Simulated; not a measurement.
# Sb2YbZn2, r2SCAN +U: a self-consistent calculation at fixed positions

Program: an electronic-structure code (development build), plane waves with its own PAW datasets. The cell is a known structure type with other elements put in, then strained and with its atoms displaced. It was generated, and needn't be a real material.

## Input

Lengths are in Å, energies in eV and positions fractional. Keys for the starting density, mixing and convergence are left out.

```yaml
crystal:
  lattice:
    - [4.656974, 0.009189, -0.021801]
    - [-2.320529, 3.973316, -0.08553]
    - [-0.03535, -0.180551, 7.440264]
  atoms:
    - { symbol: Sb, position: [0.676474, 0.336258, 0.244259] }
    - { symbol: Sb, position: [0.346284, 0.668138, 0.763896] }
    - { symbol: Yb, position: [0.984661, 0.98205, 0.008819] }
    - { symbol: Zn, position: [0.655272, 0.339911, 0.620862] }
    - { symbol: Zn, position: [0.341428, 0.678667, 0.382589] }
kpoints:
  mp_grid: { grid: [5, 5, 3], shift: [0.0, 0.5, 0.0] }
magnetization:
  spin_polarized: true
scf:
  occupations: { method: gaussian, width: 0.0473 }
hamiltonian:
  pseudopotentials: { kind: paw }
  xc: r2scan
  hubbard:
    projectors: all-electron-ortho-atomic
    sites: [{ species: Yb, l: f, u: 6.15, j: 0.45 }]
basis:
  ecutwfc: 500
```

## Result

- Free energy: -33457.5259 eV per cell, -6691.5052 eV per atom (its zero depends on the PAW datasets)
- Energy extrapolated to zero smearing: -33457.5258 eV per cell
- Valence electrons: 78
- k-points at the start of the run: 38
- Spin: collinear, with every site's spin moment under 0.01 μB

Electrons near each atom are the smooth valence density's integral over a sphere (radii in Å: Sb 1.40, Yb 1.40, Zn 1.40). The spheres may overlap, only waves up to 11 Å⁻¹ are summed, and the values aren't ionic charges.

| Atom | Electrons |
|---|---|
| Sb 1 | 13.21 |
| Sb 2 | 13.19 |
| Yb 3 | 22.07 |
| Zn 4 | 10.99 |
| Zn 5 | 10.98 |

Eigenvalues of the Hubbard occupation matrices (spin up; spin down):

- Yb 3 4f: 0.99 0.99 1.00 1.00 1.00 1.00 1.00; 0.99 0.99 1.00 1.00 1.00 1.00 1.00

Long-wave Fourier components of the smooth valence density, as the integral over the cell of the density times exp(-iG·r), in electrons:

| h k l | d, Å | Re | Im |
|---|---|---|---|
| 0 0 1 | 7.434 | 7.46 | -1.08 |
| 1 0 0 | 4.024 | -2.86 | 2.54 |
| 1 -1 0 | 4.012 | -0.55 | -0.29 |
| 0 1 0 | 3.974 | -1.46 | 2.82 |
| 0 0 2 | 3.717 | -1.05 | -1.01 |
| 1 0 -1 | 3.588 | 17.5 | 3.97 |
| 0 1 -1 | 3.578 | 30.3 | 3.44 |
| 1 -1 1 | 3.555 | 16.9 | 1.23 |
| 1 -1 -1 | 3.506 | 29.9 | -0.23 |
| 1 0 1 | 3.492 | 31.4 | -0.86 |
| 0 1 1 | 3.436 | 17.1 | 0.55 |
| 0 1 -2 | 2.783 | 39.0 | 3.39 |
| 1 0 -2 | 2.776 | 8.07 | 2.67 |
| 1 -1 2 | 2.749 | 7.04 | -3.37 |

This state isn't known to be the ground state.
